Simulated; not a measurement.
# O2TlCs2, a composed functional: a self-consistent calculation at fixed positions

Program: an electronic-structure code (development build), plane waves with its own PAW datasets. The cell is a known structure type with other elements put in, at an estimated volume. It was generated, and needn't be a real material.

## Input

Lengths are in Å, energies in eV and positions fractional. Keys for the starting density, mixing and convergence are left out.

```yaml
crystal:
  lattice:
    - [0.0, 4.422025, 0.0]
    - [4.422025, 0.0, 0.0]
    - [2.211012, 2.211012, -7.375124]
  atoms:
    - { symbol: O, position: [0.136, 0.136, 0.728] }
    - { symbol: O, position: [0.864, 0.864, 0.272] }
    - { symbol: Tl, position: [0.0, 0.0, 0.0] }
    - { symbol: Cs, position: [0.343, 0.343, 0.314] }
    - { symbol: Cs, position: [0.657, 0.657, 0.686] }
kpoints:
  mp_grid: { grid: [3, 3, 1], shift: [0, 0, 0] }
magnetization:
  spin_polarized: false
scf:
  occupations: { method: fermi_dirac }
hamiltonian:
  pseudopotentials: { kind: paw }
  xc:
    exchange: pbe
    correlation: pbe
    exx: [{ coeff: 0.293, omega: 0.564 }, { coeff: 0.094 }]
basis:
  ecutwfc: 420
```

## Result

The hybrid ran on the mesh above. Its free energy and density were then corrected to a 4×4×3 mesh, by adding the change that a PBE run showed between the two meshes.

- Free energy: -23931.5638 eV per cell, -4786.3128 eV per atom (its zero depends on the PAW datasets)
- Valence electrons: 43
- k-points at the start of the run: 4
- Spin: not polarised

Electrons near each atom are the smooth valence density's integral over a sphere (radii in Å: O 0.95, Tl 1.40, Cs 1.40). The spheres may overlap, only waves up to 11 Å⁻¹ are summed, and the values aren't ionic charges.

| Atom | Electrons |
|---|---|
| O 1 | 5.58 |
| O 2 | 5.58 |
| Tl 3 | 11.51 |
| Cs 4 | 6.70 |
| Cs 5 | 6.70 |

Long-wave Fourier components of the smooth valence density, as its integral over the cell times exp(-iG·r), in electrons:

| h k l | d, Å | Re | Im |
|---|---|---|---|
| 0 0 1 | 7.375 | 4.08 | 0.00 |
| 0 1 0 | 4.236 | 10.7 | 0.00 |
| 0 1 1 | 4.236 | 10.7 | 0.00 |
| 1 0 0 | 4.236 | 10.7 | 0.00 |
| 1 0 1 | 4.236 | 10.7 | 0.00 |
| 0 0 2 | 3.688 | -7.66 | 0.00 |
| 0 1 2 | 3.288 | 6.37 | 0.00 |
| 1 0 2 | 3.288 | 6.37 | 0.00 |
| 0 1 -1 | 3.288 | 6.37 | 0.00 |
| 1 0 -1 | 3.288 | 6.37 | 0.00 |
| 1 1 1 | 3.127 | 23.0 | 0.00 |
| 1 -1 0 | 3.127 | 23.0 | 0.00 |
| 1 1 0 | 2.879 | 3.20 | 0.00 |
| 1 1 2 | 2.879 | 3.20 | 0.00 |

This state isn't known to be the ground state.
